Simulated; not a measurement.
# PbTiO3, PBEsol with spin-orbit coupling: a self-consistent calculation at fixed positions

Program: an electronic-structure code (development build), plane waves with its own PAW datasets. The cell matches entry 9011191 of the Crystallography Open Database, at 0.973 times its volume per atom.

## Input

Lengths are in Å, energies in eV and positions fractional. Keys for the starting density, mixing and convergence are left out.

```yaml
crystal:
  lattice:
    - [3.8630464, 0.0, 0.0]
    - [0.0, 3.8630464, 0.0]
    - [0.0, 0.0, 4.12857511]
  atoms:
    - { symbol: Pb, position: [0.0, 0.0, 0.0] }
    - { symbol: Ti, position: [0.5, 0.5, 0.541], spin: 1, spin_axis: [0.0, 0.0, 1.0] }
    - { symbol: O, position: [0.5, 0.5, 0.1148] }
    - { symbol: O, position: [0.5, 0.0, 0.6208] }
    - { symbol: O, position: [0.0, 0.5, 0.6208] }
kpoints:
  mp_grid: { grid: [5, 5, 4], shift: [0.5, 0.5, 0.5] }
magnetization:
  noncollinear: true
  spin_orbit: true
scf:
  occupations: { method: cold, width: 0.2424 }
hamiltonian:
  pseudopotentials: { kind: paw_fr }
  xc: pbesol
basis:
  ecutwfc: 420
```

## Result

- Free energy: -15953.1278 eV per cell, -3190.6256 eV per atom (its zero depends on the PAW datasets)
- Energy extrapolated to zero smearing: -15953.1278 eV per cell
- Valence electrons: 44
- k-points at the start of the run: 14
- Spin: spinor wavefunctions, with every site's spin moment under 0.01 μB

Electrons near each atom are the smooth valence density's integral over a sphere (radii in Å: Pb 1.40, Ti 1.40, O 0.95). The spheres may overlap, only waves up to 11 Å⁻¹ are summed, and the values aren't ionic charges.

| Atom | Electrons |
|---|---|
| Pb 1 | 11.89 |
| Ti 2 | 12.20 |
| O 3 | 5.68 |
| O 4 | 5.70 |
| O 5 | 5.70 |

Long-wave Fourier components of the smooth valence density, as its integral over the cell times exp(-iG·r), in electrons:

| h k l | d, Å | Re | Im |
|---|---|---|---|
| 0 0 1 | 4.129 | -2.50 | 5.89 |
| 0 1 0 | 3.863 | -4.32 | 0.00 |
| 1 0 0 | 3.863 | -4.32 | 0.00 |
| 0 1 1 | 2.821 | 10.4 | 1.08 |
| 0 1 -1 | 2.821 | 10.4 | -1.08 |
| 1 0 1 | 2.821 | 10.4 | 1.08 |
| 1 0 -1 | 2.821 | 10.4 | -1.08 |
| 1 1 0 | 2.732 | 9.16 | 0.00 |
| 1 -1 0 | 2.732 | 9.16 | 0.00 |
| 1 1 1 | 2.278 | 7.71 | -5.87 |
| 1 1 -1 | 2.278 | 7.71 | 5.87 |
| 1 -1 1 | 2.278 | 7.71 | -5.87 |
| 1 -1 -1 | 2.278 | 7.71 | 5.87 |
| 0 0 2 | 2.064 | 9.53 | -11.9 |

This state isn't known to be the ground state.
